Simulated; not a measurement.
# Dy3Sn3Sc3, r2SCAN: a self-consistent calculation at fixed positions

Program: an electronic-structure code (development build), plane waves with its own PAW datasets. The cell is a known structure type with other elements put in, then strained and with its atoms displaced. It was generated, and needn't be a real material.

## Input

Lengths are in Å, energies in eV and positions fractional. Keys for the starting density, mixing and convergence are left out.

```yaml
crystal:
  lattice:
    - [3.742945, 6.61134, -0.088865]
    - [-4.128309, 6.833829, 0.036577]
    - [-0.063684, -0.015326, 3.965235]
  atoms:
    - { symbol: Dy, position: [0.584308, 0.406173, 0.521747] }
    - { symbol: Dy, position: [0.464225, 0.965613, 0.534115] }
    - { symbol: Dy, position: [0.992997, 0.597896, 0.504095] }
    - { symbol: Sn, position: [0.259446, 0.740097, 0.997721] }
    - { symbol: Sn, position: [0.733707, 0.030971, 0.978771] }
    - { symbol: Sn, position: [0.023885, 0.228147, 0.022456] }
    - { symbol: Sc, position: [0.018661, 0.998121, 0.517463] }
    - { symbol: Sc, position: [0.332766, 0.313303, 0.995355] }
    - { symbol: Sc, position: [0.651479, 0.647953, 0.044599] }
kpoints:
  mp_grid: { grid: [3, 3, 5], shift: [0.5, 0.5, 0.0] }
magnetization:
  spin_polarized: false
scf:
  occupations: { method: gaussian, width: 0.2015 }
  lower_state_search: standard
hamiltonian:
  pseudopotentials: { kind: paw }
  xc: r2scan
basis:
  ecutwfc: 500
```

## Result

- Free energy: -56379.3609 eV per cell, -6264.3734 eV per atom (its zero depends on the PAW datasets)
- Energy extrapolated to zero smearing: -56379.0083 eV per cell
- Valence electrons: 135
- k-points at the start of the run: 23
- Spin: not polarised

Electrons near each atom are the smooth valence density's integral over a sphere (radii in Å: Dy 1.40, Sn 1.40, Sc 1.40). The spheres may overlap, only waves up to 11 Å⁻¹ are summed, and the values aren't ionic charges.

| Atom | Electrons |
|---|---|
| Dy 1 | 17.96 |
| Dy 2 | 17.98 |
| Dy 3 | 17.88 |
| Sn 4 | 12.55 |
| Sn 5 | 12.54 |
| Sn 6 | 12.52 |
| Sc 7 | 9.83 |
| Sc 8 | 9.69 |
| Sc 9 | 9.72 |

Long-wave Fourier components of the smooth valence density, as its integral over the cell times exp(-iG·r), in electrons:

| h k l | d, Å | Re | Im |
|---|---|---|---|
| 0 1 0 | 6.958 | 1.22 | 0.85 |
| 1 1 0 | 6.714 | 0.77 | 0.55 |
| 1 0 0 | 6.620 | -5.60 | 2.30 |
| 1 2 0 | 3.989 | -3.35 | -9.63 |
| 0 0 1 | 3.964 | -6.83 | 4.65 |
| 1 -1 0 | 3.929 | -7.13 | -4.17 |
| 2 1 0 | 3.797 | -4.05 | 4.88 |
| 0 1 1 | 3.480 | 6.16 | -2.10 |
| 0 2 0 | 3.479 | 13.1 | -3.22 |
| 1 0 -1 | 3.449 | 4.13 | -2.04 |
| 1 1 -1 | 3.427 | 10.3 | -3.03 |
| 0 1 -1 | 3.409 | 4.59 | -9.82 |
| 1 1 1 | 3.400 | 3.32 | -2.19 |
| 2 2 0 | 3.357 | 18.3 | -2.42 |

This state isn't known to be the ground state.
